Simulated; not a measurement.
# Bi4Se4Te2Pb, PBE: a self-consistent calculation at fixed positions

Program: an electronic-structure code (development build), plane waves with its own PAW datasets. The cell is a crystal's, with a point defect. It was generated, and needn't be a real material.

## Input

Lengths are in Å, energies in eV and positions fractional. Keys for the starting density, mixing and convergence are left out.

```yaml
crystal:
  lattice:
    - [6.364595, 3.527384, 0.183118]
    - [-2.236371, 3.726292, 0.064086]
    - [-2.040764, 1.526849, 10.026242]
  atoms:
    - { symbol: Bi, position: [0.197233, 0.436407, 0.19723] }
    - { symbol: Bi, position: [0.698221, 0.916761, 0.197744] }
    - { symbol: Bi, position: [0.275787, 0.080025, 0.815653] }
    - { symbol: Bi, position: [0.796055, 0.536216, 0.81202] }
    - { symbol: Se, position: [0.096577, 0.684499, 0.648455] }
    - { symbol: Se, position: [0.596924, 0.202306, 0.628423] }
    - { symbol: Se, position: [0.384602, 0.802567, 0.361309] }
    - { symbol: Se, position: [0.880933, 0.32476, 0.378853] }
    - { symbol: Te, position: [0.997786, 0.981261, 0.998547] }
    - { symbol: Te, position: [0.494805, 0.513657, 0.996127] }
    - { symbol: Pb, position: [0.914406, 0.281301, 0.629276] }
kpoints:
  mp_grid: { grid: [3, 4, 2], shift: [0.0, 0.0, 0.0] }
magnetization:
  spin_polarized: false
scf:
  occupations: { method: fermi_dirac }
  lower_state_search: "off"
hamiltonian:
  pseudopotentials: { kind: paw }
  xc: pbe
basis:
  ecutwfc: 420
```

## Result

- Free energy: -97323.7486 eV per cell, -8847.6135 eV per atom (its zero depends on the PAW datasets)
- Energy extrapolated to zero smearing: -97323.6556 eV per cell
- Valence electrons: 170
- k-points at the start of the run: 14
- Spin: not polarised

Electrons near each atom are the smooth valence density's integral over a sphere (radii in Å: Bi 1.40, Se 1.40, Te 1.40, Pb 1.40). The spheres may overlap, only waves up to 11 Å⁻¹ are summed, and the values aren't ionic charges.

| Atom | Electrons |
|---|---|
| Bi 1 | 12.68 |
| Bi 2 | 12.68 |
| Bi 3 | 12.80 |
| Bi 4 | 12.89 |
| Se 5 | 15.42 |
| Se 6 | 15.13 |
| Se 7 | 14.83 |
| Se 8 | 14.98 |
| Te 9 | 14.19 |
| Te 10 | 14.11 |
| Pb 11 | 12.75 |

Long-wave Fourier components of the smooth valence density, as its integral over the cell times exp(-iG·r), in electrons:

| h k l | d, Å | Re | Im |
|---|---|---|---|
| 0 0 1 | 10.012 | 0.31 | 10.3 |
| 1 0 0 | 7.257 | 12.0 | 5.95 |
| 1 0 -1 | 6.083 | -1.85 | -16.9 |
| 1 0 1 | 5.688 | -9.58 | 3.77 |
| 0 0 2 | 5.006 | -15.2 | -6.99 |
| 0 1 1 | 4.271 | 14.3 | 7.69 |
| 1 0 -2 | 4.263 | -7.63 | 10.6 |
| 0 1 0 | 4.216 | -6.53 | -8.59 |
| 1 0 2 | 3.991 | 3.39 | -4.37 |
| 1 -1 -1 | 3.757 | 7.94 | -0.21 |
| 0 1 2 | 3.692 | -6.13 | -0.95 |
| 1 -1 0 | 3.671 | -21.1 | 3.46 |
| 2 0 0 | 3.628 | 5.22 | 6.80 |
| 1 1 0 | 3.620 | 14.9 | -9.24 |

This state isn't known to be the ground state.
